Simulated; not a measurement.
# InNSm3, PBE: a self-consistent calculation at fixed positions

Program: an electronic-structure code (development build), plane waves with its own PAW datasets. The cell is a known structure type with other elements put in, then strained and with its atoms displaced. It was generated, and needn't be a real material.

## Input

Lengths are in Å, energies in eV and positions fractional. Keys for the starting density, mixing and convergence are left out.

```yaml
crystal:
  lattice:
    - [4.953745, -0.004185, 0.003785]
    - [-0.004185, 4.984759, -0.027625]
    - [0.003785, -0.027625, 4.981361]
  atoms:
    - { symbol: In, position: [0.006747, 0.020844, 0.011136] }
    - { symbol: "N", position: [0.499724, 0.499894, 0.504894] }
    - { symbol: Sm, position: [0.494172, 0.482119, 0.978808], spin: 5.0 }
    - { symbol: Sm, position: [0.97656, 0.496741, 0.47065], spin: 5.0 }
    - { symbol: Sm, position: [0.5036, 0.986315, 0.506787], spin: 5.0 }
kpoints:
  mp_grid: { grid: [4, 4, 4], shift: [0.0, 0.5, 0.0] }
magnetization:
  spin_polarized: true
scf:
  occupations: { method: cold, width: 0.014 }
hamiltonian:
  pseudopotentials: { kind: paw }
  xc: pbe
basis:
  ecutwfc: 420
```

## Result

- Free energy: -30718.9416 eV per cell, -6143.7883 eV per atom (its zero depends on the PAW datasets)
- Energy extrapolated to zero smearing: -30718.9416 eV per cell
- Valence electrons: 66
- k-points at the start of the run: 32
- Spin: collinear
- Total spin moment of the cell: about 17.1 μB

Electrons near each atom are the smooth valence density's integral over a sphere (radii in Å: In 1.40, N 1.02, Sm 1.40). The spheres may overlap, only waves up to 11 Å⁻¹ are summed, and the values aren't ionic charges. The spin moments are the program's own, from other spheres that don't overlap.

| Atom | Electrons | Spin moment, μB |
|---|---|---|
| In 1 | 11.51 | -0.04 |
| N 2 | 4.81 | -0.28 |
| Sm 3 | 13.81 | 5.32 |
| Sm 4 | 13.82 | 5.32 |
| Sm 5 | 13.80 | 5.37 |

Long-wave Fourier components of the smooth valence density, as the integral over the cell of the density times exp(-iG·r), in electrons:

| h k l | d, Å | Re | Im |
|---|---|---|---|
| 0 1 0 | 4.984 | -6.43 | -1.96 |
| 0 0 1 | 4.981 | -6.25 | -0.69 |
| 1 0 0 | 4.954 | -6.46 | 1.20 |
| 0 1 -1 | 3.543 | 2.48 | -3.11 |
| 1 -1 0 | 3.517 | 2.62 | -0.17 |
| 1 0 1 | 3.515 | 3.18 | -6.68 |
| 1 1 0 | 3.511 | 2.46 | -2.31 |
| 1 0 -1 | 3.510 | 2.61 | 1.89 |
| 0 1 1 | 3.504 | 2.47 | -2.68 |
| 1 -1 1 | 2.885 | 28.5 | 2.03 |
| 1 1 -1 | 2.879 | 28.9 | 0.02 |
| 1 -1 -1 | 2.861 | 28.5 | -1.72 |
| 1 1 1 | 2.861 | 27.7 | 3.72 |
| 0 2 0 | 2.492 | 30.0 | 1.49 |

This state isn't known to be the ground state. An open f shell has many self-consistent states, and a run often ends in a higher one.
